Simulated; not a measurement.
# Ir8Nd4, PBE +U: a self-consistent calculation at fixed positions

Program: an electronic-structure code (development build), plane waves with its own PAW datasets. The cell matches entry 1538594 of the Crystallography Open Database, at 1.011 times its volume per atom.

## Input

Lengths are in Å, energies in eV and positions fractional. Keys for the starting density, mixing and convergence are left out.

```yaml
crystal:
  lattice:
    - [0.0, 3.8159388, 3.8159388]
    - [7.63187759, 0.0, 7.63187759]
    - [3.8159388, 3.8159388, 0.0]
  atoms:
    - { symbol: Ir, position: [0.625, 0.3125, 0.625] }
    - { symbol: Ir, position: [0.625, 0.8125, 0.625] }
    - { symbol: Ir, position: [0.125, 0.3125, 0.625] }
    - { symbol: Ir, position: [0.125, 0.8125, 0.625] }
    - { symbol: Ir, position: [0.625, 0.3125, 0.125] }
    - { symbol: Ir, position: [0.625, 0.8125, 0.125] }
    - { symbol: Ir, position: [0.625, 0.0625, 0.625] }
    - { symbol: Ir, position: [0.625, 0.5625, 0.625] }
    - { symbol: Nd, position: [0.0, 0.0, 0.0] }
    - { symbol: Nd, position: [0.0, 0.5, 0.0] }
    - { symbol: Nd, position: [0.25, 0.125, 0.25] }
    - { symbol: Nd, position: [0.25, 0.625, 0.25] }
kpoints:
  mp_grid: { grid: [4, 2, 4], shift: [0.0, 0.5, 0.0] }
magnetization:
  spin_polarized: true
scf:
  occupations: { method: fermi_dirac }
hamiltonian:
  pseudopotentials: { kind: paw }
  xc: pbe
  hubbard:
    projectors: all-electron-ortho-atomic
    sites:
      - { species: Ir, l: d, u_eff: 2.12 }
      - { species: Nd, l: f, u_eff: 5.0 }
basis:
  ecutwfc: 420
```

## Result

- Free energy: -124798.6549 eV per cell, -10399.8879 eV per atom (its zero depends on the PAW datasets)
- Energy extrapolated to zero smearing: -124798.5656 eV per cell
- Valence electrons: 192
- k-points at the start of the run: 16 (the crystal's symmetry wasn't imposed)
- Spin: collinear
- Total spin moment of the cell: about 12.1 μB

Electrons near each atom are the smooth valence density's integral over a sphere (radii in Å: Ir 1.40, Nd 1.40). The spheres may overlap, only waves up to 11 Å⁻¹ are summed, and the values aren't ionic charges. The spin moments are the program's own, from other spheres that don't overlap.

| Atom | Electrons | Spin moment, μB |
|---|---|---|
| Ir 1 | 16.14 | -0.07 |
| Ir 2 | 16.14 | -0.07 |
| Ir 3 | 16.14 | -0.07 |
| Ir 4 | 16.14 | -0.07 |
| Ir 5 | 16.14 | -0.07 |
| Ir 6 | 16.14 | -0.07 |
| Ir 7 | 16.14 | -0.07 |
| Ir 8 | 16.14 | -0.07 |
| Nd 9 | 11.57 | 3.05 |
| Nd 10 | 11.57 | 3.05 |
| Nd 11 | 11.57 | 3.05 |
| Nd 12 | 11.57 | 3.05 |

Long-wave Fourier components of the smooth valence density, as its integral over the cell times exp(-iG·r), in electrons:

| h k l | d, Å | Re | Im |
|---|---|---|---|
| 1 0 0 | 4.406 | -18.3 | 18.3 |
| 0 0 1 | 4.406 | -18.3 | 18.3 |
| 1 2 1 | 4.406 | -18.3 | -18.3 |
| 0 2 0 | 4.406 | -18.3 | 18.4 |
| 2 2 1 | 2.698 | 22.1 | 0.00 |
| 1 0 -1 | 2.698 | 22.1 | 0.00 |
| 1 2 2 | 2.698 | 22.1 | 0.00 |
| 1 -2 0 | 2.698 | 22.0 | 0.00 |
| 0 2 -1 | 2.698 | 22.1 | 0.00 |
| 1 4 1 | 2.698 | 22.0 | 0.00 |
| 2 2 2 | 2.301 | 29.0 | -29.0 |
| 2 0 1 | 2.301 | 29.0 | 29.0 |
| 1 0 2 | 2.301 | 29.0 | 29.0 |
| 2 2 0 | 2.301 | 29.0 | 29.0 |

This state isn't known to be the ground state. An open f shell has many self-consistent states, and a run often ends in a higher one.
